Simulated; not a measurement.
# Ni3B6Yb2, PBE: a self-consistent calculation at fixed positions

Program: an electronic-structure code (development build), plane waves with its own PAW datasets. The cell is disordered. It was generated, and needn't be a real material.

## Input

Lengths are in Å, energies in eV and positions fractional. Keys for the starting density, mixing and convergence are left out.

```yaml
crystal:
  lattice:
    - [5.116692, -0.464594, 0.045249]
    - [1.259618, 4.341996, 0.229143]
    - [-0.015778, -0.218073, 5.26479]
  atoms:
    - { symbol: Ni, position: [0.752123, 0.711661, 0.290055] }
    - { symbol: Ni, position: [0.871022, 0.016512, 0.802518] }
    - { symbol: B, position: [0.705477, 0.304586, 0.17893] }
    - { symbol: B, position: [0.977544, 0.997205, 0.1601] }
    - { symbol: B, position: [0.664974, 0.145729, 0.484193] }
    - { symbol: B, position: [0.484128, 0.543344, 0.561519] }
    - { symbol: B, position: [0.952135, 0.400248, 0.940181] }
    - { symbol: B, position: [0.904262, 0.623593, 0.637324] }
    - { symbol: Yb, position: [0.193387, 0.192721, 0.490348] }
    - { symbol: Yb, position: [0.406905, 0.033994, 0.985743] }
    - { symbol: Ni, position: [0.20822, 0.585493, 0.139568] }
kpoints:
  mp_grid: { grid: [4, 4, 4], shift: [0.5, 0.5, 0.5] }
magnetization:
  spin_polarized: false
scf:
  occupations: { method: fermi_dirac }
  lower_state_search: "off"
hamiltonian:
  pseudopotentials: { kind: paw }
  xc: pbe
basis:
  ecutwfc: 420
```

## Result

- Free energy: -46038.7653 eV per cell, -4185.3423 eV per atom (its zero depends on the PAW datasets)
- Energy extrapolated to zero smearing: -46038.6540 eV per cell
- Valence electrons: 120
- k-points at the start of the run: 32
- Spin: not polarised

Electrons near each atom are the smooth valence density's integral over a sphere (radii in Å: Ni 1.38, B 1.15, Yb 1.40). The spheres may overlap, only waves up to 11 Å⁻¹ are summed, and the values aren't ionic charges.

| Atom | Electrons |
|---|---|
| Ni 1 | 18.32 |
| Ni 2 | 18.48 |
| B 3 | 3.14 |
| B 4 | 3.26 |
| B 5 | 2.99 |
| B 6 | 2.50 |
| B 7 | 2.99 |
| B 8 | 2.83 |
| Yb 9 | 22.60 |
| Yb 10 | 22.53 |
| Ni 11 | 18.04 |

Long-wave Fourier components of the smooth valence density, as its integral over the cell times exp(-iG·r), in electrons:

| h k l | d, Å | Re | Im |
|---|---|---|---|
| 0 0 1 | 5.269 | 10.0 | -13.1 |
| 1 0 0 | 5.043 | 7.91 | -12.2 |
| 0 1 0 | 4.444 | 22.1 | -3.90 |
| 1 1 0 | 3.703 | -26.9 | 2.37 |
| 1 0 1 | 3.658 | -17.9 | 1.91 |
| 1 0 -1 | 3.629 | -5.93 | -7.82 |
| 0 1 1 | 3.411 | 26.9 | 36.7 |
| 0 1 -1 | 3.383 | -8.60 | -12.4 |
| 1 -1 0 | 3.057 | 15.4 | 4.12 |
| 1 1 1 | 3.048 | 4.94 | 30.7 |
| 1 1 -1 | 3.011 | 6.78 | -1.32 |
| 1 -1 -1 | 2.646 | -27.4 | -1.09 |
| 1 -1 1 | 2.643 | -37.3 | -0.30 |
| 0 0 2 | 2.635 | 7.60 | 3.22 |

This state isn't known to be the ground state.
